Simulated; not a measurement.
# Au4Se8Na4, LDA: a self-consistent calculation at fixed positions

Program: an electronic-structure code (development build), plane waves with its own PAW datasets. The cell is disordered. It was generated, and needn't be a real material.

## Input

Lengths are in Å, energies in eV and positions fractional. Keys for the starting density, mixing and convergence are left out.

```yaml
crystal:
  lattice:
    - [7.741376, -0.391457, -1.228568]
    - [-0.285488, 8.462072, -1.715701]
    - [0.059468, 0.284888, 5.93768]
  atoms:
    - { symbol: Au, position: [0.562814, 0.984585, 0.910406] }
    - { symbol: Au, position: [0.410495, 0.60385, 0.771077] }
    - { symbol: Au, position: [0.232783, 0.811044, 0.084033] }
    - { symbol: Au, position: [0.254981, 0.860089, 0.582587] }
    - { symbol: Se, position: [0.503334, 0.048641, 0.368376] }
    - { symbol: Se, position: [0.33634, 0.183509, 0.710283] }
    - { symbol: Se, position: [0.785567, 0.209174, 0.282953] }
    - { symbol: Se, position: [0.362799, 0.405363, 0.082376] }
    - { symbol: Na, position: [0.068855, 0.52539, 0.416219] }
    - { symbol: Na, position: [0.901473, 0.579828, 0.893782] }
    - { symbol: Na, position: [0.15101, 0.158947, 0.236784] }
    - { symbol: Na, position: [0.924947, 0.944088, 0.786913] }
    - { symbol: Se, position: [0.66293, 0.297822, 0.8787] }
    - { symbol: Se, position: [0.585926, 0.75533, 0.202275] }
    - { symbol: Se, position: [0.573937, 0.40261, 0.476443] }
    - { symbol: Se, position: [0.930518, 0.843492, 0.28876] }
kpoints:
  mp_grid: { grid: [3, 2, 3], shift: [0.0, 0.5, 0.0] }
magnetization:
  spin_polarized: false
scf:
  occupations: { method: cold, width: 0.1533 }
  lower_state_search: "off"
hamiltonian:
  pseudopotentials: { kind: paw }
  xc: lda
basis:
  ecutwfc: 420
```

## Result

- Free energy: -100391.4406 eV per cell, -6274.4650 eV per atom (its zero depends on the PAW datasets)
- Energy extrapolated to zero smearing: -100391.4443 eV per cell
- Valence electrons: 240
- k-points at the start of the run: 9
- Spin: not polarised

Electrons near each atom are the smooth valence density's integral over a sphere (radii in Å: Au 1.40, Se 1.40, Na 1.40). The spheres may overlap, only waves up to 11 Å⁻¹ are summed, and the values aren't ionic charges.

| Atom | Electrons |
|---|---|
| Au 1 | 17.70 |
| Au 2 | 17.71 |
| Au 3 | 17.71 |
| Au 4 | 17.72 |
| Se 5 | 14.83 |
| Se 6 | 14.90 |
| Se 7 | 14.85 |
| Se 8 | 14.85 |
| Na 9 | 8.20 |
| Na 10 | 8.21 |
| Na 11 | 8.29 |
| Na 12 | 8.23 |
| Se 13 | 14.86 |
| Se 14 | 14.78 |
| Se 15 | 14.86 |
| Se 16 | 14.86 |

Long-wave Fourier components of the smooth valence density, as the integral over the cell of the density times exp(-iG·r), in electrons:

| h k l | d, Å | Re | Im |
|---|---|---|---|
| 0 1 0 | 8.515 | 22.3 | 7.12 |
| 1 0 0 | 7.739 | -52.5 | -15.2 |
| 1 -1 0 | 5.952 | -19.8 | -21.9 |
| 0 0 1 | 5.802 | 11.2 | -11.5 |
| 1 1 0 | 5.525 | 27.2 | 18.3 |
| 0 1 -1 | 5.201 | -7.65 | 18.7 |
| 1 0 -1 | 5.042 | -23.8 | 23.8 |
| 1 1 -1 | 4.523 | -3.93 | 0.63 |
| 0 1 1 | 4.471 | 1.38 | -2.21 |
| 1 0 1 | 4.325 | 6.93 | -13.2 |
| 0 2 0 | 4.258 | -10.2 | 23.7 |
| 1 -1 -1 | 4.174 | -11.3 | 20.5 |
| 1 -1 1 | 4.136 | 13.6 | 16.5 |
| 2 0 0 | 3.869 | 5.98 | 6.59 |

This state isn't known to be the ground state.
